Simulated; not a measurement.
# NiF3, r2SCAN: a self-consistent calculation at fixed positions

Program: an electronic-structure code (development build), plane waves with its own PAW datasets. The cell is a known structure type with other elements put in, at an estimated volume. It was generated, and needn't be a real material.

## Input

Lengths are in Å, energies in eV and positions fractional. Keys for the starting density, mixing and convergence are left out.

```yaml
crystal:
  lattice:
    - [3.79982751, 0.0, 0.0]
    - [0.0, 3.79982751, 0.0]
    - [0.0, 0.0, 3.79982751]
  atoms:
    - { symbol: Ni, position: [0.0, 0.0, 0.0], spin: 3.0 }
    - { symbol: F, position: [0.5, 0.0, 0.0] }
    - { symbol: F, position: [0.0, 0.5, 0.0] }
    - { symbol: F, position: [0.0, 0.0, 0.5] }
kpoints:
  mp_grid: { grid: [5, 5, 5], shift: [0.0, 0.0, 0.0] }
magnetization:
  spin_polarized: true
scf:
  occupations: { method: gaussian, width: 0.0131 }
hamiltonian:
  pseudopotentials: { kind: paw }
  xc: r2scan
basis:
  ecutwfc: 500
```

## Result

- Free energy: -8273.1478 eV per cell, -2068.2870 eV per atom (its zero depends on the PAW datasets)
- Energy extrapolated to zero smearing: -8273.1478 eV per cell
- Valence electrons: 39
- k-points at the start of the run: 10
- Spin: collinear
- Total spin moment of the cell: about 1.0 μB

Electrons near each atom are the smooth valence density's integral over a sphere (radii in Å: Ni 1.38, F 0.96). The spheres may overlap, only waves up to 11 Å⁻¹ are summed, and the values aren't ionic charges. The spin moments are the program's own, from other spheres that don't overlap.

| Atom | Electrons | Spin moment, μB |
|---|---|---|
| Ni 1 | 18.11 | 1.07 |
| F 2 | 6.71 | -0.04 |
| F 3 | 6.71 | -0.04 |
| F 4 | 6.71 | -0.04 |

Long-wave Fourier components of the smooth valence density, as the integral over the cell of the density times exp(-iG·r), in electrons:

| h k l | d, Å | Re | Im |
|---|---|---|---|
| 0 0 1 | 3.800 | 20.4 | 0.00 |
| 0 1 0 | 3.800 | 20.4 | 0.00 |
| 1 0 0 | 3.800 | 20.4 | 0.00 |
| 0 1 1 | 2.687 | 7.40 | 0.00 |
| 0 1 -1 | 2.687 | 7.40 | 0.00 |
| 1 0 1 | 2.687 | 7.40 | 0.00 |
| 1 0 -1 | 2.687 | 7.40 | 0.00 |
| 1 1 0 | 2.687 | 7.40 | 0.00 |
| 1 -1 0 | 2.687 | 7.40 | 0.00 |
| 1 1 1 | 2.194 | -1.92 | 0.00 |
| 1 1 -1 | 2.194 | -1.92 | 0.00 |
| 1 -1 1 | 2.194 | -1.92 | 0.00 |
| 1 -1 -1 | 2.194 | -1.92 | 0.00 |
| 0 0 2 | 1.900 | 21.2 | 0.00 |

This state isn't known to be the ground state.
